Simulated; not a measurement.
# NiF, PBE: a self-consistent calculation at fixed positions

Program: an electronic-structure code (development build), plane waves with its own PAW datasets. The cell is a known structure type with other elements put in, then strained and with its atoms displaced. It was generated, and needn't be a real material.

## Input

Lengths are in Å, energies in eV and positions fractional. Keys for the starting density, mixing and convergence are left out.

```yaml
crystal:
  lattice:
    - [0.012977, 2.271556, 2.211]
    - [2.330486, -0.064433, 2.288411]
    - [2.288772, 2.307254, -0.02272]
  atoms:
    - { symbol: Ni, position: [0.976023, 0.040636, 0.960215] }
    - { symbol: F, position: [0.500234, 0.502387, 0.484485] }
kpoints:
  mp_grid: { grid: [7, 7, 7], shift: [0.0, 0.5, 0.5] }
magnetization:
  spin_polarized: false
scf:
  occupations: { method: fermi_dirac }
  lower_state_search: "off"
hamiltonian:
  pseudopotentials: { kind: paw }
  xc: pbe
basis:
  ecutwfc: 420
```

## Result

- Free energy: -6645.9363 eV per cell, -3322.9681 eV per atom (its zero depends on the PAW datasets)
- Energy extrapolated to zero smearing: -6645.8508 eV per cell
- Valence electrons: 25
- k-points at the start of the run: 172
- Spin: not polarised

Electrons near each atom are the smooth valence density's integral over a sphere (radii in Å: Ni 1.38, F 0.96). The spheres may overlap, only waves up to 11 Å⁻¹ are summed, and the values aren't ionic charges.

| Atom | Electrons |
|---|---|
| Ni 1 | 17.05 |
| F 2 | 6.63 |

Long-wave Fourier components of the smooth valence density, as its integral over the cell times exp(-iG·r), in electrons:

| h k l | d, Å | Re | Im |
|---|---|---|---|
| 0 1 0 | 2.721 | 7.43 | -3.20 |
| 0 0 1 | 2.655 | 7.38 | 2.68 |
| 1 1 1 | 2.621 | 7.59 | 1.43 |
| 1 0 0 | 2.600 | 7.53 | 1.90 |
| 1 0 1 | 2.320 | 15.4 | 5.04 |
| 0 1 1 | 2.303 | 16.3 | 0.31 |
| 1 1 0 | 2.259 | 16.0 | -1.29 |
| 0 1 -1 | 1.655 | 10.9 | -4.67 |
| 1 -1 0 | 1.644 | 11.2 | 3.54 |
| 1 2 1 | 1.632 | 11.8 | -0.77 |
| 1 1 2 | 1.625 | 11.0 | 3.90 |
| 1 0 -1 | 1.594 | 11.4 | -1.14 |
| 2 1 1 | 1.584 | 11.0 | 2.71 |
| 1 -1 1 | 1.419 | 3.51 | 4.25 |

This state isn't known to be the ground state.
